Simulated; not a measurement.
# F6B2Tl6, RPBE: a self-consistent calculation at fixed positions

Program: an electronic-structure code (development build), plane waves with its own PAW datasets. The cell is a known structure type with other elements put in, at an estimated volume. It was generated, and needn't be a real material.

## Input

Lengths are in Å, energies in eV and positions fractional. Keys for the starting density, mixing and convergence are left out.

```yaml
crystal:
  lattice:
    - [9.416074, 0.0, 0.0]
    - [-4.708037, 8.154564, 0.0]
    - [0.0, 0.0, 3.832418]
  atoms:
    - { symbol: F, position: [0.5695, 0.1593, 0.25] }
    - { symbol: F, position: [0.4102, 0.5695, 0.75] }
    - { symbol: F, position: [0.8407, 0.4102, 0.25] }
    - { symbol: F, position: [0.4305, 0.8407, 0.75] }
    - { symbol: F, position: [0.5898, 0.4305, 0.25] }
    - { symbol: F, position: [0.1593, 0.5898, 0.75] }
    - { symbol: B, position: [0.6667, 0.3333, 0.25] }
    - { symbol: B, position: [0.3334, 0.6667, 0.75] }
    - { symbol: Tl, position: [0.2963, 0.3551, 0.25] }
    - { symbol: Tl, position: [0.9412, 0.2963, 0.75] }
    - { symbol: Tl, position: [0.6449, 0.9412, 0.25] }
    - { symbol: Tl, position: [0.7037, 0.6449, 0.75] }
    - { symbol: Tl, position: [0.0588, 0.7037, 0.25] }
    - { symbol: Tl, position: [0.3551, 0.0588, 0.75] }
kpoints:
  mp_grid: { grid: [3, 3, 5], shift: [0.0, 0.0, 0.5] }
magnetization:
  spin_polarized: false
scf:
  occupations: { method: gaussian, width: 0.0464 }
  lower_state_search: "off"
hamiltonian:
  pseudopotentials: { kind: paw }
  xc: rpbe
basis:
  ecutwfc: 420
```

## Result

- Free energy: -73926.0193 eV per cell, -5280.4299 eV per atom (its zero depends on the PAW datasets)
- Energy extrapolated to zero smearing: -73926.0146 eV per cell
- Valence electrons: 126
- k-points at the start of the run: 15
- Spin: not polarised

Electrons near each atom are the smooth valence density's integral over a sphere (radii in Å: F 0.96, B 1.15, Tl 1.40). The spheres may overlap, only waves up to 11 Å⁻¹ are summed, and the values aren't ionic charges.

| Atom | Electrons |
|---|---|
| F 1 | 6.82 |
| F 2 | 6.82 |
| F 3 | 6.82 |
| F 4 | 6.82 |
| F 5 | 6.82 |
| F 6 | 6.82 |
| B 7 | 4.68 |
| B 8 | 4.68 |
| Tl 9 | 11.23 |
| Tl 10 | 11.23 |
| Tl 11 | 11.23 |
| Tl 12 | 11.23 |
| Tl 13 | 11.23 |
| Tl 14 | 11.23 |

Long-wave Fourier components of the smooth valence density, as its integral over the cell times exp(-iG·r), in electrons:

| h k l | d, Å | Re | Im |
|---|---|---|---|
| 0 1 0 | 8.155 | -18.1 | 0.00 |
| 1 0 0 | 8.155 | -18.1 | 0.00 |
| 1 -1 0 | 8.155 | -18.1 | 0.00 |
| 1 1 0 | 4.708 | -12.0 | 0.00 |
| 1 -2 0 | 4.708 | -12.0 | 0.00 |
| 2 -1 0 | 4.708 | -12.0 | 0.00 |
| 0 2 0 | 4.077 | -0.29 | 0.00 |
| 2 0 0 | 4.077 | -0.28 | 0.00 |
| 2 -2 0 | 4.077 | -0.28 | 0.00 |
| 0 1 1 | 3.469 | -14.5 | 0.00 |
| 0 1 -1 | 3.469 | 14.5 | 0.00 |
| 1 0 1 | 3.469 | 14.5 | 0.00 |
| 1 0 -1 | 3.469 | -14.5 | 0.00 |
| 1 -1 1 | 3.469 | -14.5 | 0.00 |

This state isn't known to be the ground state.
